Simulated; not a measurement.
# Ag3Ca3As3, PBE: a self-consistent calculation at fixed positions

Program: an electronic-structure code (development build), plane waves with its own PAW datasets. The cell is strained, with displaced atoms. It was generated, and needn't be a real material.

## Input

Lengths are in Å, energies in eV and positions fractional. Keys for the starting density, mixing and convergence are left out.

```yaml
crystal:
  lattice:
    - [7.197817, 0.024802, -0.005887]
    - [-3.57743, 6.319865, 0.027338]
    - [-0.003489, 0.016696, 4.303619]
  atoms:
    - { symbol: Ag, position: [0.243303, 0.994492, 0.997113] }
    - { symbol: Ag, position: [0.742111, 0.7607, 0.012321] }
    - { symbol: Ag, position: [0.994928, 0.237321, 0.011783] }
    - { symbol: Ca, position: [0.581115, 0.994191, 0.489848] }
    - { symbol: Ca, position: [0.404971, 0.423463, 0.458922] }
    - { symbol: Ca, position: [0.016142, 0.592909, 0.491372] }
    - { symbol: As, position: [0.349319, 0.684362, 0.010887] }
    - { symbol: As, position: [0.660137, 0.337142, 0.007112] }
    - { symbol: As, position: [8.2e-05, 0.988585, 0.469503] }
kpoints:
  mp_grid: { grid: [3, 3, 4], shift: [0.5, 0.0, 0.0] }
magnetization:
  spin_polarized: false
scf:
  occupations: { method: fermi_dirac }
  lower_state_search: "off"
hamiltonian:
  pseudopotentials: { kind: paw }
  xc: pbe
basis:
  ecutwfc: 420
```

## Result

- Free energy: -42797.3399 eV per cell, -4755.2600 eV per atom (its zero depends on the PAW datasets)
- Energy extrapolated to zero smearing: -42797.3336 eV per cell
- Valence electrons: 132
- k-points at the start of the run: 19
- Spin: not polarised

Electrons near each atom are the smooth valence density's integral over a sphere (radii in Å: Ag 1.40, Ca 1.40, As 1.40). The spheres may overlap, only waves up to 11 Å⁻¹ are summed, and the values aren't ionic charges.

| Atom | Electrons |
|---|---|
| Ag 1 | 18.08 |
| Ag 2 | 18.11 |
| Ag 3 | 18.03 |
| Ca 4 | 8.48 |
| Ca 5 | 8.48 |
| Ca 6 | 8.46 |
| As 7 | 14.20 |
| As 8 | 14.07 |
| As 9 | 14.12 |

Long-wave Fourier components of the smooth valence density, as the integral over the cell of the density times exp(-iG·r), in electrons:

| h k l | d, Å | Re | Im |
|---|---|---|---|
| 0 1 0 | 6.332 | 14.6 | 3.46 |
| 1 0 0 | 6.276 | 9.41 | -0.47 |
| 1 -1 0 | 6.239 | 12.3 | 1.93 |
| 0 0 1 | 4.303 | 37.2 | -8.47 |
| 1 1 0 | 3.652 | 14.5 | -16.7 |
| 1 -2 0 | 3.631 | 13.5 | -14.1 |
| 2 -1 0 | 3.599 | 9.74 | 14.6 |
| 0 1 1 | 3.572 | -0.81 | -0.62 |
| 1 0 1 | 3.553 | -4.83 | 0.76 |
| 1 -1 -1 | 3.551 | -3.67 | 4.52 |
| 0 1 -1 | 3.546 | -0.66 | -0.39 |
| 1 0 -1 | 3.545 | -5.66 | 2.79 |
| 1 -1 1 | 3.534 | -0.22 | -2.68 |
| 0 2 0 | 3.166 | -3.01 | 3.55 |

This state isn't known to be the ground state.
